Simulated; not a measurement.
# Pt10Ce2, PBE +U: a self-consistent calculation at fixed positions

Program: an electronic-structure code (development build), plane waves with its own PAW datasets. The cell is a known structure type with other elements put in, at an estimated volume. It was generated, and needn't be a real material.

## Input

Lengths are in Å, energies in eV and positions fractional. Keys for the starting density, mixing and convergence are left out.

```yaml
crystal:
  lattice:
    - [2.71044631, 4.69463077, 0.0]
    - [-2.7104453, 4.69463077, 4.37502511]
    - [5.42089161, 0.0, 4.37502511]
  atoms:
    - { symbol: Pt, position: [0.0, 0.6667, 0.3333] }
    - { symbol: Pt, position: [0.5, 0.1667, 0.8333] }
    - { symbol: Pt, position: [0.49995, 0.83335, 0.16665] }
    - { symbol: Pt, position: [0.99995, 0.33335, 0.66665] }
    - { symbol: Ce, position: [0.0, 0.0, 0.0], spin: 1.0 }
    - { symbol: Ce, position: [0.5, 0.5, 0.5], spin: -1.0 }
    - { symbol: Pt, position: [0.0, 0.0, 0.5] }
    - { symbol: Pt, position: [0.5, 0.5, 0.0] }
    - { symbol: Pt, position: [0.25, 0.25, 0.25] }
    - { symbol: Pt, position: [0.75, 0.75, 0.75] }
    - { symbol: Pt, position: [0.0, 0.5, 0.0] }
    - { symbol: Pt, position: [0.5, 0.0, 0.5] }
kpoints:
  mp_grid: { grid: [4, 3, 3], shift: [0.5, 0.5, 0.5] }
magnetization:
  spin_polarized: true
scf:
  occupations: { method: gaussian, width: 0.0147 }
hamiltonian:
  pseudopotentials: { kind: paw }
  xc: pbe
  hubbard:
    projectors: all-electron-ortho-atomic
    sites: [{ species: Ce, l: f, u: 7.26, j: 0.7 }]
basis:
  ecutwfc: 420
```

## Result

- Free energy: -138388.1231 eV per cell, -11532.3436 eV per atom (its zero depends on the PAW datasets)
- Energy extrapolated to zero smearing: -138388.1225 eV per cell
- Valence electrons: 204
- k-points at the start of the run: 18
- Spin: collinear

Electrons near each atom are the smooth valence density's integral over a sphere (radii in Å: Pt 1.40, Ce 1.40). The spheres may overlap, only waves up to 11 Å⁻¹ are summed, and the values aren't ionic charges. The spin moments are the program's own, from other spheres that don't overlap.

| Atom | Electrons | Spin moment, μB |
|---|---|---|
| Pt 1 | 17.12 | 0.00 |
| Pt 2 | 17.12 | 0.00 |
| Pt 3 | 17.12 | 0.00 |
| Pt 4 | 17.12 | 0.00 |
| Ce 5 | 9.23 | 0.99 |
| Ce 6 | 9.23 | -0.99 |
| Pt 7 | 17.12 | 0.00 |
| Pt 8 | 17.12 | 0.00 |
| Pt 9 | 17.12 | 0.00 |
| Pt 10 | 17.12 | 0.00 |
| Pt 11 | 17.12 | 0.00 |
| Pt 12 | 17.12 | 0.00 |

Long-wave Fourier components of the smooth valence density, as its integral over the cell times exp(-iG·r), in electrons:

| h k l | d, Å | Re | Im |
|---|---|---|---|
| 1 1 0 | 4.695 | -42.4 | 0.00 |
| 1 0 1 | 4.695 | -42.4 | -0.01 |
| 0 1 -1 | 4.695 | -42.4 | 0.01 |
| 0 1 1 | 4.375 | -13.2 | 0.00 |
| 1 2 1 | 3.201 | 10.0 | 0.00 |
| 1 0 -1 | 3.201 | 10.0 | 0.00 |
| 1 1 2 | 3.201 | 10.0 | -0.01 |
| 1 -1 0 | 3.201 | 10.0 | -0.01 |
| 0 2 0 | 3.201 | 10.0 | 0.01 |
| 0 0 2 | 3.201 | 10.0 | -0.01 |
| 2 1 1 | 2.710 | 26.6 | 0.01 |
| 1 2 -1 | 2.710 | 26.7 | -0.01 |
| 1 -1 2 | 2.710 | 26.7 | 0.02 |
| 2 2 0 | 2.347 | 37.9 | 0.00 |

This state isn't known to be the ground state. An open f shell has many self-consistent states, and a run often ends in a higher one.
